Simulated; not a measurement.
# K4S4Mn2, a composed functional: a self-consistent calculation at fixed positions

Program: an electronic-structure code (development build), plane waves with its own PAW datasets. The cell is a known structure type with other elements put in, at an estimated volume. It was generated, and needn't be a real material.

## Input

Lengths are in Å, energies in eV and positions fractional. Keys for the starting density, mixing and convergence are left out.

```yaml
crystal:
  lattice:
    - [0.0, 0.0, 6.277333]
    - [6.984995, 0.0, 0.0]
    - [3.492497, 6.42988, -3.138666]
  atoms:
    - { symbol: K, position: [0.14639, 0.19291, 0.29278] }
    - { symbol: K, position: [0.85361, 0.80709, 0.70722] }
    - { symbol: K, position: [0.35361, 0.48569, 0.70722] }
    - { symbol: K, position: [0.64639, 0.51431, 0.29278] }
    - { symbol: S, position: [0.89408, 0.30419, 0.78816] }
    - { symbol: S, position: [0.10592, 0.69581, 0.21184] }
    - { symbol: S, position: [0.60592, 0.09235, 0.21184] }
    - { symbol: S, position: [0.39408, 0.90765, 0.78816] }
    - { symbol: Mn, position: [0.25, 0.0, 0.0] }
    - { symbol: Mn, position: [0.75, 0.0, 0.0] }
kpoints:
  mp_grid: { grid: [2, 2, 2], shift: [0, 0, 0] }
magnetization:
  spin_polarized: false
scf:
  occupations: { method: cold, width: 0.1296 }
hamiltonian:
  pseudopotentials: { kind: paw }
  xc:
    exchange: hjs_pbesol
    correlation: pbesol
    exx: { coeff: 0.15, omega: 0.218 }
basis:
  ecutwfc: 420
```

## Result

The hybrid ran on the mesh above. Its free energy and density were then corrected to a 3×3×3 mesh, by adding the change that a PBEsol run showed between the two meshes.

- Free energy: -17384.3217 eV per cell, -1738.4322 eV per atom (its zero depends on the PAW datasets)
- Valence electrons: 90
- k-points at the start of the run: 5
- Spin: not polarised

Electrons near each atom are the smooth valence density's integral over a sphere (radii in Å: K 1.40, S 1.32, Mn 1.40). The spheres may overlap, only waves up to 11 Å⁻¹ are summed, and the values aren't ionic charges.

| Atom | Electrons |
|---|---|
| K 1 | 7.83 |
| K 2 | 7.83 |
| K 3 | 7.83 |
| K 4 | 7.83 |
| S 5 | 5.26 |
| S 6 | 5.26 |
| S 7 | 5.26 |
| S 8 | 5.26 |
| Mn 9 | 14.17 |
| Mn 10 | 14.17 |

Long-wave Fourier components of the smooth valence density, as its integral over the cell times exp(-iG·r), in electrons:

| h k l | d, Å | Re | Im |
|---|---|---|---|
| 0 0 1 | 6.430 | 24.2 | 0.00 |
| 0 1 0 | 6.138 | 22.5 | 0.00 |
| 0 1 1 | 6.138 | 22.5 | 0.00 |
| 1 1 1 | 3.778 | -6.02 | 0.00 |
| 1 -1 0 | 3.778 | 6.02 | 0.00 |
| 1 1 -1 | 3.778 | 6.02 | 0.00 |
| 1 -1 -2 | 3.778 | -6.02 | 0.00 |
| 0 1 -1 | 3.654 | 32.4 | 0.00 |
| 0 1 2 | 3.654 | 32.4 | 0.00 |
| 0 2 1 | 3.493 | 1.84 | 0.00 |
| 0 0 2 | 3.215 | -7.37 | 0.00 |
| 2 0 -1 | 3.139 | 11.2 | 0.00 |
| 0 2 0 | 3.069 | 21.2 | 0.00 |
| 0 2 2 | 3.069 | 21.2 | 0.00 |

This state isn't known to be the ground state.
